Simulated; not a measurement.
# AgLa, a composed functional: a self-consistent calculation at fixed positions

Program: an electronic-structure code (development build), plane waves with its own PAW datasets. The cell is a known structure type with other elements put in, then strained and with its atoms displaced. It was generated, and needn't be a real material.

## Input

Lengths are in Å, energies in eV and positions fractional. Keys for the starting density, mixing and convergence are left out.

```yaml
crystal:
  lattice:
    - [3.778257, -0.030858, -0.032345]
    - [-0.030858, 3.740386, 0.015925]
    - [-0.032345, 0.015925, 3.642998]
  atoms:
    - { symbol: Ag, position: [0.957995, 0.011669, 0.026913] }
    - { symbol: La, position: [0.45654, 0.451296, 0.511494] }
kpoints:
  mp_grid: { grid: [5, 5, 5], shift: [0.5, 0.0, 0.0] }
magnetization:
  spin_polarized: false
scf:
  occupations: { method: fermi_dirac }
  lower_state_search: "off"
hamiltonian:
  pseudopotentials: { kind: paw }
  xc: { exchange: r2scan, correlation: pbe }
basis:
  ecutwfc: 500
```

## Result

- Free energy: -13867.8047 eV per cell, -6933.9024 eV per atom (its zero depends on the PAW datasets)
- Energy extrapolated to zero smearing: -13867.7724 eV per cell
- Valence electrons: 30
- k-points at the start of the run: 63
- Spin: not polarised

Electrons near each atom are the smooth valence density's integral over a sphere (radii in Å: Ag 1.40, La 1.40). The spheres may overlap, only waves up to 11 Å⁻¹ are summed, and the values aren't ionic charges.

| Atom | Electrons |
|---|---|
| Ag 1 | 18.18 |
| La 2 | 8.24 |

Long-wave Fourier components of the smooth valence density, as its integral over the cell times exp(-iG·r), in electrons:

| h k l | d, Å | Re | Im |
|---|---|---|---|
| 1 0 0 | 3.777 | 8.77 | 2.32 |
| 0 1 0 | 3.740 | 9.29 | -2.72 |
| 0 0 1 | 3.643 | 8.88 | -2.04 |
| 1 -1 0 | 2.680 | 14.1 | 3.72 |
| 1 0 -1 | 2.645 | 13.2 | 5.83 |
| 1 1 0 | 2.636 | 13.7 | 3.82 |
| 0 1 1 | 2.620 | 13.9 | -2.02 |
| 1 0 1 | 2.600 | 14.1 | 1.65 |
| 0 1 -1 | 2.599 | 13.9 | 2.16 |
| 1 -1 -1 | 2.178 | 6.08 | 4.41 |
| 1 1 -1 | 2.142 | 6.97 | 2.03 |
| 1 -1 1 | 2.140 | 7.04 | 1.71 |
| 1 1 1 | 2.129 | 7.36 | -0.71 |
| 2 0 0 | 1.889 | 7.51 | 4.40 |

This state isn't known to be the ground state.
